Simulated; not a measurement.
# HfOs, PBE: a self-consistent calculation at fixed positions

Program: an electronic-structure code (development build), plane waves with its own PAW datasets. The cell is a known structure type with other elements put in, then strained and with its atoms displaced. It was generated, and needn't be a real material.

## Input

Lengths are in Å, energies in eV and positions fractional. Keys for the starting density, mixing and convergence are left out.

```yaml
crystal:
  lattice:
    - [3.319586, -0.00295, -0.028154]
    - [-0.00295, 3.283967, -0.026102]
    - [-0.028154, -0.026102, 3.33556]
  atoms:
    - { symbol: Hf, position: [0.539509, 0.466862, 0.545148] }
    - { symbol: Os, position: [0.99409, 0.02278, 0.972714] }
kpoints:
  mp_grid: { grid: [5, 6, 5], shift: [0.0, 0.0, 0.0] }
magnetization:
  spin_polarized: false
scf:
  occupations: { method: fermi_dirac }
  lower_state_search: "off"
hamiltonian:
  pseudopotentials: { kind: paw }
  xc: pbe
basis:
  ecutwfc: 420
```

## Result

- Free energy: -27106.8485 eV per cell, -13553.4243 eV per atom (its zero depends on the PAW datasets)
- Energy extrapolated to zero smearing: -27106.8429 eV per cell
- Valence electrons: 42
- k-points at the start of the run: 76
- Spin: not polarised

Electrons near each atom are the smooth valence density's integral over a sphere (radii in Å: Hf 1.40, Os 1.40). The spheres may overlap, only waves up to 11 Å⁻¹ are summed, and the values aren't ionic charges.

| Atom | Electrons |
|---|---|
| Hf 1 | 24.18 |
| Os 2 | 14.89 |

Long-wave Fourier components of the smooth valence density, as its integral over the cell times exp(-iG·r), in electrons:

| h k l | d, Å | Re | Im |
|---|---|---|---|
| 0 0 1 | 3.335 | -7.90 | 6.98 |
| 1 0 0 | 3.319 | -7.91 | 4.97 |
| 0 1 0 | 3.284 | -8.17 | -5.27 |
| 1 0 -1 | 2.373 | 21.1 | -0.39 |
| 0 1 -1 | 2.358 | 19.0 | 4.70 |
| 1 -1 0 | 2.337 | 19.3 | -5.08 |
| 1 0 1 | 2.333 | 18.7 | -5.83 |
| 1 1 0 | 2.332 | 20.8 | -1.26 |
| 0 1 1 | 2.321 | 20.7 | -0.88 |
| 1 1 -1 | 1.932 | -6.79 | -4.09 |
| 1 -1 -1 | 1.914 | -6.73 | 2.01 |
| 1 -1 1 | 1.913 | -4.19 | 9.32 |
| 1 1 1 | 1.891 | -6.27 | 3.89 |
| 0 0 2 | 1.667 | 11.1 | -3.93 |

This state isn't known to be the ground state.
